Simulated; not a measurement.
# Ag8S4, a composed functional: a self-consistent calculation at fixed positions

Program: an electronic-structure code (development build), plane waves with its own PAW datasets. The cell is a slab in vacuum. It was generated, and needn't be a real material.

## Input

Lengths are in Å, energies in eV and positions fractional. Keys for the starting density, mixing and convergence are left out.

```yaml
crystal:
  lattice:
    - [7.836412, 0.0, 0.0]
    - [-0.302196, 4.067309, 0.0]
    - [0.0, 0.0, 16.205778]
  atoms:
    - { symbol: Ag, position: [0.292098, 0.685298, 0.178322] }
    - { symbol: Ag, position: [0.222292, 0.76774, 0.011127] }
    - { symbol: Ag, position: [0.704431, 0.20015, 0.162187] }
    - { symbol: Ag, position: [0.785707, 0.148248, 0.331022] }
    - { symbol: Ag, position: [0.44391, 0.175736, 0.275793] }
    - { symbol: Ag, position: [0.065398, 0.219209, 0.106639] }
    - { symbol: Ag, position: [0.570455, 0.743242, 0.073439] }
    - { symbol: Ag, position: [0.921385, 0.7033, 0.246385] }
    - { symbol: S, position: [0.101675, 0.153339, 0.268792] }
    - { symbol: S, position: [0.39587, 0.228302, 0.090942] }
    - { symbol: S, position: [0.890936, 0.727204, 0.079207] }
    - { symbol: S, position: [0.609504, 0.662265, 0.252989] }
kpoints:
  mp_grid: { grid: [3, 5, 1], shift: [0.5, 0.5, 0.0] }
magnetization:
  spin_polarized: false
scf:
  occupations: { method: fermi_dirac }
  lower_state_search: "off"
hamiltonian:
  pseudopotentials: { kind: paw }
  xc: { exchange: r2scan, correlation: pbe }
basis:
  ecutwfc: 500
```

## Result

- Free energy: -64448.9371 eV per cell, -5370.7448 eV per atom (its zero depends on the PAW datasets)
- Energy extrapolated to zero smearing: -64448.9302 eV per cell
- Valence electrons: 176
- k-points at the start of the run: 8
- Spin: not polarised

Electrons near each atom are the smooth valence density's integral over a sphere (radii in Å: Ag 1.40, S 1.32). The spheres may overlap, only waves up to 11 Å⁻¹ are summed, and the values aren't ionic charges.

| Atom | Electrons |
|---|---|
| Ag 1 | 18.14 |
| Ag 2 | 17.96 |
| Ag 3 | 18.21 |
| Ag 4 | 18.05 |
| Ag 5 | 18.20 |
| Ag 6 | 18.23 |
| Ag 7 | 18.25 |
| Ag 8 | 18.36 |
| S 9 | 5.46 |
| S 10 | 5.52 |
| S 11 | 5.43 |
| S 12 | 5.59 |

Long-wave Fourier components of the smooth valence density, as its integral over the cell times exp(-iG·r), in electrons:

| h k l | d, Å | Re | Im |
|---|---|---|---|
| 0 0 1 | 16.206 | 65.5 | -125 |
| 0 0 2 | 8.103 | -36.2 | -51.9 |
| 1 0 0 | 7.815 | -3.24 | 2.86 |
| 1 0 1 | 7.039 | 11.7 | -18.2 |
| 1 0 -1 | 7.039 | -16.4 | -23.6 |
| 1 0 2 | 5.625 | -11.9 | -18.5 |
| 1 0 -2 | 5.625 | 13.3 | -24.5 |
| 0 0 3 | 5.402 | 4.51 | -0.89 |
| 1 0 3 | 4.444 | -1.60 | 1.40 |
| 1 0 -3 | 4.444 | 1.20 | 0.01 |
| 0 1 0 | 4.067 | 14.1 | 3.71 |
| 0 0 4 | 4.051 | 7.99 | -28.4 |
| 0 1 1 | 3.945 | -13.0 | 13.2 |
| 0 1 -1 | 3.945 | 7.93 | 34.1 |

This state isn't known to be the ground state.
